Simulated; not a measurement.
# Bi2Sr2, PBEsol with spin-orbit coupling: a self-consistent calculation at fixed positions

Program: an electronic-structure code (development build), plane waves with its own PAW datasets. The cell is a known structure type with other elements put in, then strained and with its atoms displaced. It was generated, and needn't be a real material.

## Input

Lengths are in Å, energies in eV and positions fractional. Keys for the starting density, mixing and convergence are left out.

```yaml
crystal:
  lattice:
    - [5.299652, 0.043645, 0.015585]
    - [0.043645, 5.17542, -0.022107]
    - [0.014856, -0.021074, 5.032799]
  atoms:
    - { symbol: Bi, position: [0.961842, 0.501116, 0.414409] }
    - { symbol: Bi, position: [0.481394, 0.0573, 0.602814] }
    - { symbol: Sr, position: [0.075566, 0.994679, 0.997003] }
    - { symbol: Sr, position: [0.48982, 0.498849, 0.031101] }
kpoints:
  mp_grid: { grid: [4, 4, 4], shift: [0.0, 0.5, 0.5] }
magnetization:
  noncollinear: true
  spin_orbit: true
scf:
  occupations: { method: fermi_dirac }
hamiltonian:
  pseudopotentials: { kind: paw_fr }
  xc: pbesol
basis:
  ecutwfc: 420
```

## Result

- Free energy: -31553.1505 eV per cell, -7888.2876 eV per atom (its zero depends on the PAW datasets)
- Energy extrapolated to zero smearing: -31553.1067 eV per cell
- Valence electrons: 50
- k-points at the start of the run: 32
- Spin: spinor wavefunctions, with every site's spin moment under 0.01 μB

Electrons near each atom are the smooth valence density's integral over a sphere (radii in Å: Bi 1.40, Sr 1.40). The spheres may overlap, only waves up to 11 Å⁻¹ are summed, and the values aren't ionic charges.

| Atom | Electrons |
|---|---|
| Bi 1 | 12.96 |
| Bi 2 | 12.99 |
| Sr 3 | 8.10 |
| Sr 4 | 8.09 |

Long-wave Fourier components of the smooth valence density, as its integral over the cell times exp(-iG·r), in electrons:

| h k l | d, Å | Re | Im |
|---|---|---|---|
| 1 0 0 | 5.299 | -1.07 | -2.39 |
| 0 1 0 | 5.175 | -0.77 | -3.92 |
| 0 0 1 | 5.033 | -5.36 | -0.20 |
| 1 1 0 | 3.734 | -8.09 | -1.95 |
| 1 -1 0 | 3.672 | -7.33 | -9.23 |
| 1 0 1 | 3.660 | 0.98 | -13.3 |
| 1 0 -1 | 3.638 | -2.77 | 5.35 |
| 0 1 -1 | 3.623 | -0.90 | -8.73 |
| 0 1 1 | 3.592 | 3.19 | 14.1 |
| 1 1 -1 | 3.001 | 23.3 | -0.08 |
| 1 1 1 | 2.996 | 19.3 | -3.10 |
| 1 -1 1 | 2.981 | 21.9 | 1.44 |
| 1 -1 -1 | 2.952 | 19.0 | 3.61 |
| 2 0 0 | 2.650 | 18.9 | 2.04 |

This state isn't known to be the ground state.
